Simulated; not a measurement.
# Li2Ga2Sn8, a composed functional: a self-consistent calculation at fixed positions

Program: an electronic-structure code (development build), plane waves with its own PAW datasets. The cell is a known structure type with other elements put in, then strained and with its atoms displaced. It was generated, and needn't be a real material.

## Input

Lengths are in Å, energies in eV and positions fractional. Keys for the starting density, mixing and convergence are left out.

```yaml
crystal:
  lattice:
    - [0.007457, 6.7224, -0.02339]
    - [6.677852, 0.007457, 0.013035]
    - [3.33141, 3.385104, -5.806617]
  atoms:
    - { symbol: Li, position: [0.005898, 0.997283, 0.985484] }
    - { symbol: Li, position: [0.492639, 0.502401, 0.999238] }
    - { symbol: Ga, position: [0.23012, 0.230499, 0.515787] }
    - { symbol: Ga, position: [0.739515, 0.740369, 0.527651] }
    - { symbol: Sn, position: [0.708833, 0.537701, 0.263104] }
    - { symbol: Sn, position: [0.511838, 0.021815, 0.267833] }
    - { symbol: Sn, position: [0.014448, 0.228616, 0.270522] }
    - { symbol: Sn, position: [0.198392, 0.685669, 0.284244] }
    - { symbol: Sn, position: [0.798889, 0.274527, 0.741264] }
    - { symbol: Sn, position: [0.964322, 0.781316, 0.747473] }
    - { symbol: Sn, position: [0.458635, 0.978389, 0.713498] }
    - { symbol: Sn, position: [0.285388, 0.480862, 0.742304] }
kpoints:
  mp_grid: { grid: [3, 3, 3], shift: [0.0, 0.0, 0.0] }
magnetization:
  spin_polarized: false
scf:
  occupations: { method: fermi_dirac }
  lower_state_search: "off"
hamiltonian:
  pseudopotentials: { kind: paw }
  xc: { exchange: { b88: 0.49, slater: 0.51 }, correlation: lyp }
basis:
  ecutwfc: 420
```

## Result

- Free energy: -55286.1973 eV per cell, -4607.1831 eV per atom (its zero depends on the PAW datasets)
- Energy extrapolated to zero smearing: -55286.1153 eV per cell
- Valence electrons: 144
- k-points at the start of the run: 14
- Spin: not polarised

Electrons near each atom are the smooth valence density's integral over a sphere (radii in Å: Li 1.40, Ga 1.40, Sn 1.40). The spheres may overlap, only waves up to 11 Å⁻¹ are summed, and the values aren't ionic charges.

| Atom | Electrons |
|---|---|
| Li 1 | 2.80 |
| Li 2 | 2.78 |
| Ga 3 | 12.24 |
| Ga 4 | 12.14 |
| Sn 5 | 12.26 |
| Sn 6 | 12.25 |
| Sn 7 | 12.27 |
| Sn 8 | 12.24 |
| Sn 9 | 12.28 |
| Sn 10 | 12.30 |
| Sn 11 | 12.30 |
| Sn 12 | 12.26 |

Long-wave Fourier components of the smooth valence density, as its integral over the cell times exp(-iG·r), in electrons:

| h k l | d, Å | Re | Im |
|---|---|---|---|
| 1 0 1 | 5.834 | 0.90 | 2.89 |
| 0 0 1 | 5.801 | -28.4 | 3.55 |
| 1 0 0 | 5.799 | 2.47 | -0.78 |
| 0 1 0 | 5.798 | -1.65 | 0.55 |
| 0 1 1 | 5.778 | -3.10 | 2.63 |
| 1 1 1 | 4.743 | 2.44 | 5.09 |
| 1 -1 0 | 4.732 | -0.97 | 1.95 |
| 1 -1 1 | 3.681 | -10.5 | 2.77 |
| 1 1 2 | 3.676 | -15.0 | 5.50 |
| 1 1 0 | 3.668 | -16.7 | -3.31 |
| 1 -1 -1 | 3.653 | -11.4 | -4.28 |
| 1 0 2 | 3.362 | 1.33 | 3.98 |
| 2 0 1 | 3.361 | -7.66 | -0.92 |
| 0 1 -1 | 3.352 | -1.17 | -2.84 |

This state isn't known to be the ground state.
